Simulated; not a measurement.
# Hg2Sr2, PBE: a self-consistent calculation at fixed positions

Program: an electronic-structure code (development build), plane waves with its own PAW datasets. The cell is a slab in vacuum. It was generated, and needn't be a real material.

## Input

Lengths are in Å, energies in eV and positions fractional. Keys for the starting density, mixing and convergence are left out.

```yaml
crystal:
  lattice:
    - [3.942585, 0.0, 0.0]
    - [0.057553, 3.94298, 0.0]
    - [0.0, 0.0, 15.973623]
  atoms:
    - { symbol: Hg, position: [0.042634, 0.977113, 0.187757] }
    - { symbol: Hg, position: [0.988403, 0.981281, 0.423821] }
    - { symbol: Sr, position: [0.520134, 0.513203, 0.063586] }
    - { symbol: Sr, position: [0.564603, 0.478156, 0.302291] }
kpoints:
  mp_grid: { grid: [5, 5, 1], shift: [0.0, 0.0, 0.0] }
magnetization:
  spin_polarized: false
scf:
  occupations: { method: fermi_dirac }
  lower_state_search: "off"
hamiltonian:
  pseudopotentials: { kind: paw }
  xc: pbe
basis:
  ecutwfc: 420
```

## Result

- Free energy: -34716.1877 eV per cell, -8679.0469 eV per atom (its zero depends on the PAW datasets)
- Energy extrapolated to zero smearing: -34716.1208 eV per cell
- Valence electrons: 60
- k-points at the start of the run: 13
- Spin: not polarised

Electrons near each atom are the smooth valence density's integral over a sphere (radii in Å: Hg 1.40, Sr 1.40). The spheres may overlap, only waves up to 11 Å⁻¹ are summed, and the values aren't ionic charges.

| Atom | Electrons |
|---|---|
| Hg 1 | 18.62 |
| Hg 2 | 18.52 |
| Sr 3 | 8.00 |
| Sr 4 | 8.06 |

Long-wave Fourier components of the smooth valence density, as its integral over the cell times exp(-iG·r), in electrons:

| h k l | d, Å | Re | Im |
|---|---|---|---|
| 0 0 1 | 15.974 | -4.20 | -40.1 |
| 0 0 2 | 7.987 | -3.39 | 1.06 |
| 0 0 3 | 5.324 | -9.28 | -13.1 |
| 0 0 4 | 3.993 | -3.70 | 17.4 |
| 0 1 0 | 3.943 | 18.0 | 3.59 |
| 1 0 0 | 3.942 | 18.2 | 0.24 |
| 0 1 1 | 3.828 | -8.61 | -12.6 |
| 0 1 -1 | 3.828 | -13.0 | 12.6 |
| 1 0 1 | 3.827 | -11.8 | -15.2 |
| 1 0 -1 | 3.827 | -10.5 | 10.1 |
| 0 1 2 | 3.536 | -0.44 | 2.64 |
| 0 1 -2 | 3.536 | -2.15 | -1.83 |
| 1 0 2 | 3.535 | -5.62 | 4.77 |
| 1 0 -2 | 3.535 | 3.00 | -0.73 |

This state isn't known to be the ground state.
